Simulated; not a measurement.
# Tb6Se8, PBE +U: a self-consistent calculation at fixed positions

Program: an electronic-structure code (development build), plane waves with its own PAW datasets. The cell is strained, with displaced atoms. It was generated, and needn't be a real material.

## Input

Lengths are in Å, energies in eV and positions fractional. Keys for the starting density, mixing and convergence are left out.

```yaml
crystal:
  lattice:
    - [-4.271365, 4.347349, 4.293137]
    - [4.39841, -4.340336, 4.41317]
    - [4.330177, 4.399149, -4.286124]
  atoms:
    - { symbol: Tb, position: [0.237147, 0.63956, 0.342939] }
    - { symbol: Tb, position: [0.3857, 0.217673, 0.597082] }
    - { symbol: Tb, position: [0.759736, 0.893337, 0.155482] }
    - { symbol: Tb, position: [0.11141, 0.756466, 0.885418] }
    - { symbol: Tb, position: [0.576231, 0.351564, 0.254969] }
    - { symbol: Tb, position: [0.917801, 0.08992, 0.727669] }
    - { symbol: Se, position: [0.189598, 0.200325, 0.172114] }
    - { symbol: Se, position: [0.876199, 0.54266, 0.023382] }
    - { symbol: Se, position: [0.531665, 0.034701, 0.362906] }
    - { symbol: Se, position: [0.046652, 0.836729, 0.558079] }
    - { symbol: Se, position: [0.325122, 0.481562, 0.940628] }
    - { symbol: Se, position: [0.624221, 0.693327, 0.661918] }
    - { symbol: Se, position: [0.990626, 0.379949, 0.482309] }
    - { symbol: Se, position: [0.514459, 0.019318, 0.828659] }
kpoints:
  mp_grid: { grid: [3, 3, 3], shift: [0.5, 0.0, 0.5] }
magnetization:
  spin_polarized: false
scf:
  occupations: { method: fermi_dirac }
hamiltonian:
  pseudopotentials: { kind: paw }
  xc: pbe
  hubbard:
    projectors: all-electron-ortho-atomic
    sites: [{ species: Tb, l: f, u_eff: 5.41 }]
basis:
  ecutwfc: 420
```

## Result

- Free energy: -103397.2002 eV per cell, -7385.5143 eV per atom (its zero depends on the PAW datasets)
- Energy extrapolated to zero smearing: -103396.9366 eV per cell
- Valence electrons: 242
- k-points at the start of the run: 14
- Spin: not polarised

Electrons near each atom are the smooth valence density's integral over a sphere (radii in Å: Tb 1.40, Se 1.40). The spheres may overlap, only waves up to 11 Å⁻¹ are summed, and the values aren't ionic charges.

| Atom | Electrons |
|---|---|
| Tb 1 | 16.84 |
| Tb 2 | 16.83 |
| Tb 3 | 16.71 |
| Tb 4 | 16.84 |
| Tb 5 | 16.89 |
| Tb 6 | 16.86 |
| Se 7 | 15.29 |
| Se 8 | 15.21 |
| Se 9 | 15.30 |
| Se 10 | 15.31 |
| Se 11 | 15.13 |
| Se 12 | 15.11 |
| Se 13 | 15.11 |
| Se 14 | 15.11 |

Eigenvalues of the Hubbard occupation matrices (for one spin):

- Tb 1 4f: 0.01 0.01 0.16 1.00 1.00 1.00 1.00
- Tb 2 4f: 0.00 0.01 0.19 1.00 1.00 1.00 1.00
- Tb 3 4f: 0.01 0.01 0.23 1.00 1.00 1.00 1.00
- Tb 4 4f: 0.01 0.01 0.18 1.00 1.00 1.00 1.00
- Tb 5 4f: 0.01 0.02 0.16 1.00 1.00 1.00 1.00
- Tb 6 4f: 0.01 0.01 0.18 1.00 1.00 1.00 1.00

Long-wave Fourier components of the smooth valence density, as its integral over the cell times exp(-iG·r), in electrons:

| h k l | d, Å | Re | Im |
|---|---|---|---|
| 0 1 0 | 6.254 | 6.85 | 0.69 |
| 0 0 1 | 6.219 | -7.25 | 0.89 |
| 1 0 0 | 6.173 | 0.72 | -10.8 |
| 0 1 -1 | 6.165 | 3.80 | -4.34 |
| 1 -1 0 | 6.136 | -2.29 | -6.20 |
| 1 0 -1 | 6.074 | 4.03 | -6.01 |
| 1 -1 1 | 4.373 | 7.62 | 9.29 |
| 1 -1 -1 | 4.363 | 8.15 | -5.83 |
| 1 1 -1 | 4.352 | -11.5 | -0.88 |
| 0 1 1 | 3.615 | -24.8 | 25.1 |
| 1 1 0 | 3.602 | -18.0 | 36.1 |
| 1 0 1 | 3.602 | 3.65 | 13.1 |
| 0 2 -1 | 3.583 | 5.73 | 0.50 |
| 1 -2 0 | 3.580 | 3.80 | 16.2 |

This state isn't known to be the ground state.
